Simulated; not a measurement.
# Co2O4, PBE +U: a self-consistent calculation at fixed positions

Program: an electronic-structure code (development build), plane waves with its own PAW datasets. The cell is a known structure type with other elements put in, at an estimated volume. It was generated, and needn't be a real material.

## Input

Lengths are in Å, energies in eV and positions fractional. Keys for the starting density, mixing and convergence are left out.

```yaml
crystal:
  lattice:
    - [4.50699769, 0.0, 0.0]
    - [0.0, 4.50699769, 0.0]
    - [0.0, 0.0, 2.96268249]
  atoms:
    - { symbol: Co, position: [0.0, 0.0, 0.0], spin: 5.0 }
    - { symbol: Co, position: [0.5, 0.5, 0.5], spin: 5.0 }
    - { symbol: O, position: [0.304, 0.304, 0.0] }
    - { symbol: O, position: [0.696, 0.696, 0.0] }
    - { symbol: O, position: [0.804, 0.196, 0.5] }
    - { symbol: O, position: [0.196, 0.804, 0.5] }
kpoints:
  mp_grid: { grid: [4, 4, 6], shift: [0.5, 0.5, 0.5] }
magnetization:
  spin_polarized: true
scf:
  occupations: { method: fermi_dirac, width: 0.0271 }
hamiltonian:
  pseudopotentials: { kind: paw }
  xc: pbe
  hubbard:
    projectors: all-electron-ortho-atomic
    sites: [{ species: Co, l: d, u_eff: 1.66 }]
basis:
  ecutwfc: 420
```

## Result

- Free energy: -12514.7105 eV per cell, -2085.7851 eV per atom (its zero depends on the PAW datasets)
- Energy extrapolated to zero smearing: -12514.7077 eV per cell
- Valence electrons: 58
- k-points at the start of the run: 9
- Spin: collinear
- Total spin moment of the cell: about 2.4 μB

Electrons near each atom are the smooth valence density's integral over a sphere (radii in Å: Co 1.39, O 0.95). The spheres may overlap, only waves up to 11 Å⁻¹ are summed, and the values aren't ionic charges. The spin moments are the program's own, from other spheres that don't overlap.

| Atom | Electrons | Spin moment, μB |
|---|---|---|
| Co 1 | 17.42 | 0.73 |
| Co 2 | 17.42 | 0.73 |
| O 3 | 5.55 | 0.20 |
| O 4 | 5.55 | 0.20 |
| O 5 | 5.55 | 0.20 |
| O 6 | 5.55 | 0.20 |

Long-wave Fourier components of the smooth valence density, as the integral over the cell of the density times exp(-iG·r), in electrons:

| h k l | d, Å | Re | Im |
|---|---|---|---|
| 1 1 0 | 3.187 | 27.4 | 0.00 |
| 1 -1 0 | 3.187 | 27.4 | 0.00 |
| 0 1 1 | 2.476 | 17.2 | 0.00 |
| 0 1 -1 | 2.476 | 17.2 | 0.00 |
| 1 0 1 | 2.476 | 17.2 | 0.00 |
| 1 0 -1 | 2.476 | 17.2 | 0.00 |
| 0 2 0 | 2.253 | 10.3 | 0.00 |
| 2 0 0 | 2.253 | 10.3 | 0.00 |
| 1 1 1 | 2.170 | -11.7 | 0.00 |
| 1 1 -1 | 2.170 | -11.7 | 0.00 |
| 1 -1 1 | 2.170 | 11.7 | 0.00 |
| 1 -1 -1 | 2.170 | 11.7 | 0.00 |
| 1 2 0 | 2.016 | 7.13 | 0.00 |
| 1 -2 0 | 2.016 | -7.13 | 0.00 |

This state isn't known to be the ground state.
